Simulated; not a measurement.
# Au2Hf2Te2, PBE: a self-consistent calculation at fixed positions

Program: an electronic-structure code (development build), plane waves with its own PAW datasets. The cell is a known structure type with other elements put in, at an estimated volume. It was generated, and needn't be a real material.

## Input

Lengths are in Å, energies in eV and positions fractional. Keys for the starting density, mixing and convergence are left out.

```yaml
crystal:
  lattice:
    - [2.168192, 3.755415, 0.0]
    - [-2.168192, 3.755415, 0.0]
    - [0.0, 0.0, 9.094646]
  atoms:
    - { symbol: Au, position: [0.3333, 0.3334, 0.25] }
    - { symbol: Au, position: [0.6666, 0.6667, 0.75] }
    - { symbol: Hf, position: [0.0, 0.0, 0.0] }
    - { symbol: Hf, position: [0.0, 0.0, 0.5] }
    - { symbol: Te, position: [0.3333, 0.3334, 0.75] }
    - { symbol: Te, position: [0.6666, 0.6667, 0.25] }
kpoints:
  mp_grid: { grid: [5, 5, 2], shift: [0.0, 0.0, 0.0] }
magnetization:
  spin_polarized: false
scf:
  occupations: { method: gaussian, width: 0.0359 }
  lower_state_search: "off"
hamiltonian:
  pseudopotentials: { kind: paw }
  xc: pbe
basis:
  ecutwfc: 420
```

## Result

- Free energy: -71697.6681 eV per cell, -11949.6113 eV per atom (its zero depends on the PAW datasets)
- Energy extrapolated to zero smearing: -71697.6663 eV per cell
- Valence electrons: 122
- k-points at the start of the run: 18
- Spin: not polarised

Electrons near each atom are the smooth valence density's integral over a sphere (radii in Å: Au 1.40, Hf 1.40, Te 1.40). The spheres may overlap, only waves up to 11 Å⁻¹ are summed, and the values aren't ionic charges.

| Atom | Electrons |
|---|---|
| Au 1 | 18.16 |
| Au 2 | 18.16 |
| Hf 3 | 23.59 |
| Hf 4 | 23.59 |
| Te 5 | 14.37 |
| Te 6 | 14.37 |

Long-wave Fourier components of the smooth valence density, as its integral over the cell times exp(-iG·r), in electrons:

| h k l | d, Å | Re | Im |
|---|---|---|---|
| 0 0 2 | 4.547 | -12.4 | 0.00 |
| 0 1 0 | 3.755 | 14.2 | 0.01 |
| 1 0 0 | 3.755 | 14.2 | -0.01 |
| 1 1 0 | 3.755 | 14.2 | 0.00 |
| 0 1 1 | 3.471 | -4.56 | 0.00 |
| 0 1 -1 | 3.471 | 4.56 | 0.00 |
| 1 0 1 | 3.471 | -4.56 | 0.00 |
| 1 0 -1 | 3.471 | 4.56 | 0.00 |
| 1 1 1 | 3.471 | 4.57 | 0.00 |
| 1 1 -1 | 3.471 | -4.57 | 0.00 |
| 0 1 2 | 2.896 | 54.0 | -0.01 |
| 0 1 -2 | 2.896 | 54.0 | -0.01 |
| 1 0 2 | 2.896 | 54.0 | 0.01 |
| 1 0 -2 | 2.896 | 54.0 | 0.01 |

This state isn't known to be the ground state.
